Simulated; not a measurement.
# Te2Cu3O6Br2, PBE: a self-consistent calculation at fixed positions

Program: an electronic-structure code (development build), plane waves with its own PAW datasets. The cell is a slab in vacuum. It was generated, and needn't be a real material.

## Input

Lengths are in Å, energies in eV and positions fractional. Keys for the starting density, mixing and convergence are left out.

```yaml
crystal:
  lattice:
    - [5.7543, 0.0, 0.0]
    - [2.13506, 5.338759, 0.0]
    - [0.0, 0.0, 23.73025268]
  atoms:
    - { symbol: Te, position: [0.877467, 0.836004, 0.59104468] }
    - { symbol: Te, position: [0.397491, 0.380906, 0.41628454] }
    - { symbol: Cu, position: [0.25601, 0.262286, 0.5443321] }
    - { symbol: Cu, position: [0.029452, 0.98618, 0.45356334] }
    - { symbol: O, position: [0.551109, 0.947676, 0.54523888] }
    - { symbol: O, position: [0.284624, 0.698114, 0.45843749] }
    - { symbol: O, position: [0.711267, 0.329655, 0.45371398] }
    - { symbol: O, position: [0.951635, 0.585364, 0.53794713] }
    - { symbol: Cu, position: [0.623766, 0.640259, 0.49067387] }
    - { symbol: O, position: [0.220587, 0.218307, 0.46303828] }
    - { symbol: O, position: [0.056462, 0.992859, 0.5410812] }
    - { symbol: Br, position: [0.441443, 0.40696, 0.61871261] }
    - { symbol: Br, position: [0.838356, 0.812538, 0.38128739] }
kpoints:
  mp_grid: { grid: [4, 4, 1], shift: [0.0, 0.5, 0.0] }
magnetization:
  spin_polarized: false
scf:
  occupations: { method: fermi_dirac }
hamiltonian:
  pseudopotentials: { kind: paw }
  xc: pbe
basis:
  ecutwfc: 420
```

## Result

- Free energy: -42799.1042 eV per cell, -3292.2388 eV per atom (its zero depends on the PAW datasets)
- Energy extrapolated to zero smearing: -42799.0199 eV per cell
- Valence electrons: 139
- k-points at the start of the run: 8
- Spin: not polarised

Electrons near each atom are the smooth valence density's integral over a sphere (radii in Å: Te 1.40, Cu 1.40, O 0.95, Br 1.40). The spheres may overlap, only waves up to 11 Å⁻¹ are summed, and the values aren't ionic charges.

| Atom | Electrons |
|---|---|
| Te 1 | 14.41 |
| Te 2 | 14.38 |
| Cu 3 | 18.76 |
| Cu 4 | 19.02 |
| O 5 | 5.59 |
| O 6 | 5.73 |
| O 7 | 5.68 |
| O 8 | 5.73 |
| Cu 9 | 18.70 |
| O 10 | 5.67 |
| O 11 | 5.60 |
| Br 12 | 6.05 |
| Br 13 | 6.04 |

Long-wave Fourier components of the smooth valence density, as its integral over the cell times exp(-iG·r), in electrons:

| h k l | d, Å | Re | Im |
|---|---|---|---|
| 0 0 1 | 23.730 | -127 | -0.74 |
| 0 0 2 | 11.865 | 95.3 | 1.95 |
| 0 0 3 | 7.910 | -56.3 | -3.73 |
| 0 0 4 | 5.933 | 21.8 | 5.78 |
| 1 0 0 | 5.343 | 4.49 | -8.39 |
| 0 1 0 | 5.339 | 2.37 | 1.70 |
| 1 0 1 | 5.212 | -5.50 | 10.6 |
| 1 0 -1 | 5.212 | -3.05 | 6.61 |
| 0 1 1 | 5.209 | -4.02 | 0.76 |
| 0 1 -1 | 5.209 | -0.91 | -3.11 |
| 1 0 2 | 4.872 | 5.87 | -12.9 |
| 1 0 -2 | 4.872 | 1.00 | -4.53 |
| 0 1 2 | 4.869 | 5.49 | -3.85 |
| 0 1 -2 | 4.869 | -0.68 | 4.13 |

This state isn't known to be the ground state.
